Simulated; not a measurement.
# O9C3Ho2Na2, PBE: a self-consistent calculation at fixed positions

Program: an electronic-structure code (development build), plane waves with its own PAW datasets. The cell is a known structure type with other elements put in, then strained and with its atoms displaced. It was generated, and needn't be a real material.

## Input

Lengths are in Å, energies in eV and positions fractional. Keys for the starting density, mixing and convergence are left out.

```yaml
crystal:
  lattice:
    - [-4.976986, -0.005743, 0.011565]
    - [-0.014681, -5.558797, 3.54682]
    - [-0.001896, 5.555705, 3.542019]
  atoms:
    - { symbol: O, position: [0.500062, 0.873757, 0.281638] }
    - { symbol: O, position: [0.501522, 0.255507, 0.86237] }
    - { symbol: O, position: [0.270861, 0.888244, 0.55801] }
    - { symbol: O, position: [0.734933, 0.575033, 0.873232] }
    - { symbol: O, position: [0.725438, 0.861218, 0.536528] }
    - { symbol: O, position: [0.26534, 0.551821, 0.859638] }
    - { symbol: C, position: [0.503839, 0.885541, 0.475457] }
    - { symbol: C, position: [0.476643, 0.454888, 0.849605] }
    - { symbol: O, position: [0.001612, 0.048025, 0.038652] }
    - { symbol: O, position: [0.016955, 0.188035, 0.415469] }
    - { symbol: O, position: [0.004192, 0.413816, 0.204704] }
    - { symbol: C, position: [0.990574, 0.217835, 0.226522] }
    - { symbol: Ho, position: [0.999046, 0.224455, 0.805337] }
    - { symbol: Ho, position: [0.001123, 0.77935, 0.220029] }
    - { symbol: Na, position: [0.51487, 0.925555, 0.92015] }
    - { symbol: Na, position: [0.008654, 0.647176, 0.625142] }
kpoints:
  mp_grid: { grid: [4, 3, 3], shift: [0.5, 0.5, 0.5] }
magnetization:
  spin_polarized: false
scf:
  occupations: { method: fermi_dirac }
  lower_state_search: "off"
hamiltonian:
  pseudopotentials: { kind: paw }
  xc: pbe
basis:
  ecutwfc: 420
```

## Result

- Free energy: -31474.1986 eV per cell, -1967.1374 eV per atom (its zero depends on the PAW datasets)
- Energy extrapolated to zero smearing: -31473.4964 eV per cell
- Valence electrons: 126
- k-points at the start of the run: 18
- Spin: not polarised

Electrons near each atom are the smooth valence density's integral over a sphere (radii in Å: O 0.95, C 1.06, Ho 1.40, Na 1.40). The spheres may overlap, only waves up to 11 Å⁻¹ are summed, and the values aren't ionic charges.

| Atom | Electrons |
|---|---|
| O 1 | 6.05 |
| O 2 | 5.86 |
| O 3 | 6.02 |
| O 4 | 5.75 |
| O 5 | 6.14 |
| O 6 | 6.08 |
| C 7 | 6.55 |
| C 8 | 5.47 |
| O 9 | 6.03 |
| O 10 | 5.87 |
| O 11 | 5.88 |
| C 12 | 5.58 |
| Ho 13 | 19.10 |
| Ho 14 | 19.07 |
| Na 15 | 8.30 |
| Na 16 | 8.48 |

Long-wave Fourier components of the smooth valence density, as its integral over the cell times exp(-iG·r), in electrons:

| h k l | d, Å | Re | Im |
|---|---|---|---|
| 0 1 0 | 5.979 | 12.6 | 8.98 |
| 0 0 1 | 5.974 | 11.7 | 8.55 |
| 0 1 -1 | 5.557 | -28.8 | -3.05 |
| 1 0 0 | 4.977 | 34.8 | -0.56 |
| 1 1 0 | 3.835 | -7.21 | -9.04 |
| 1 0 1 | 3.829 | -0.71 | -10.5 |
| 1 0 -1 | 3.819 | -2.03 | 13.0 |
| 1 -1 0 | 3.815 | -3.94 | 10.4 |
| 1 1 -1 | 3.712 | -4.86 | -1.27 |
| 1 -1 1 | 3.703 | -6.07 | 3.14 |
| 0 1 1 | 3.544 | 14.1 | -21.2 |
| 0 2 -1 | 3.285 | -11.5 | -9.84 |
| 0 1 -2 | 3.282 | -9.65 | 5.82 |
| 0 2 0 | 2.990 | -19.3 | 7.54 |

This state isn't known to be the ground state.
